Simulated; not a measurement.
# ClScO4Bi2, r2SCAN: a self-consistent calculation at fixed positions

Program: an electronic-structure code (development build), plane waves with its own PAW datasets. The cell is a known structure type with other elements put in, then strained and with its atoms displaced. It was generated, and needn't be a real material.

## Input

Lengths are in Å, energies in eV and positions fractional. Keys for the starting density, mixing and convergence are left out.

```yaml
crystal:
  lattice:
    - [3.865162, 0.032152, 0.005245]
    - [0.032152, 3.861632, 0.033048]
    - [0.012149, 0.076553, 9.099674]
  atoms:
    - { symbol: Cl, position: [0.991348, 0.972205, 0.491882] }
    - { symbol: Sc, position: [0.005133, 0.026027, 0.001546] }
    - { symbol: O, position: [0.484342, 0.005133, 0.844803] }
    - { symbol: O, position: [0.0045, 0.478802, 0.846459] }
    - { symbol: O, position: [0.486056, 0.013356, 0.132201] }
    - { symbol: O, position: [0.991445, 0.481101, 0.140691] }
    - { symbol: Bi, position: [0.512123, 0.516605, 0.714692] }
    - { symbol: Bi, position: [0.510417, 0.504392, 0.282158] }
kpoints:
  mp_grid: { grid: [5, 5, 2], shift: [0.5, 0.0, 0.5] }
magnetization:
  spin_polarized: false
scf:
  occupations: { method: fermi_dirac }
  lower_state_search: "off"
hamiltonian:
  pseudopotentials: { kind: paw }
  xc: r2scan
basis:
  ecutwfc: 500
```

## Result

- Free energy: -30326.4221 eV per cell, -3790.8028 eV per atom (its zero depends on the PAW datasets)
- Energy extrapolated to zero smearing: -30326.4221 eV per cell
- Valence electrons: 72
- k-points at the start of the run: 25
- Spin: not polarised

Electrons near each atom are the smooth valence density's integral over a sphere (radii in Å: Cl 1.28, Sc 1.40, O 0.95, Bi 1.40). The spheres may overlap, only waves up to 11 Å⁻¹ are summed, and the values aren't ionic charges.

| Atom | Electrons |
|---|---|
| Cl 1 | 6.20 |
| Sc 2 | 9.40 |
| O 3 | 5.66 |
| O 4 | 5.67 |
| O 5 | 5.65 |
| O 6 | 5.66 |
| Bi 7 | 12.65 |
| Bi 8 | 12.56 |

Long-wave Fourier components of the smooth valence density, as its integral over the cell times exp(-iG·r), in electrons:

| h k l | d, Å | Re | Im |
|---|---|---|---|
| 0 0 1 | 9.099 | 12.2 | 0.36 |
| 0 0 2 | 4.549 | -11.7 | -0.63 |
| 1 0 0 | 3.865 | -7.21 | 0.55 |
| 0 1 0 | 3.861 | -7.33 | -1.01 |
| 0 1 1 | 3.576 | 6.11 | -3.28 |
| 1 0 1 | 3.560 | 6.85 | -1.66 |
| 1 0 -1 | 3.554 | 6.22 | -0.76 |
| 0 1 -1 | 3.533 | 7.54 | -3.29 |
| 0 0 3 | 3.033 | -4.42 | -3.28 |
| 0 1 2 | 2.969 | 23.8 | -0.45 |
| 1 0 2 | 2.949 | 23.5 | -0.11 |
| 1 0 -2 | 2.942 | 22.6 | -1.43 |
| 0 1 -2 | 2.919 | 23.5 | -1.32 |
| 1 1 0 | 2.754 | 5.80 | -3.89 |

This state isn't known to be the ground state.
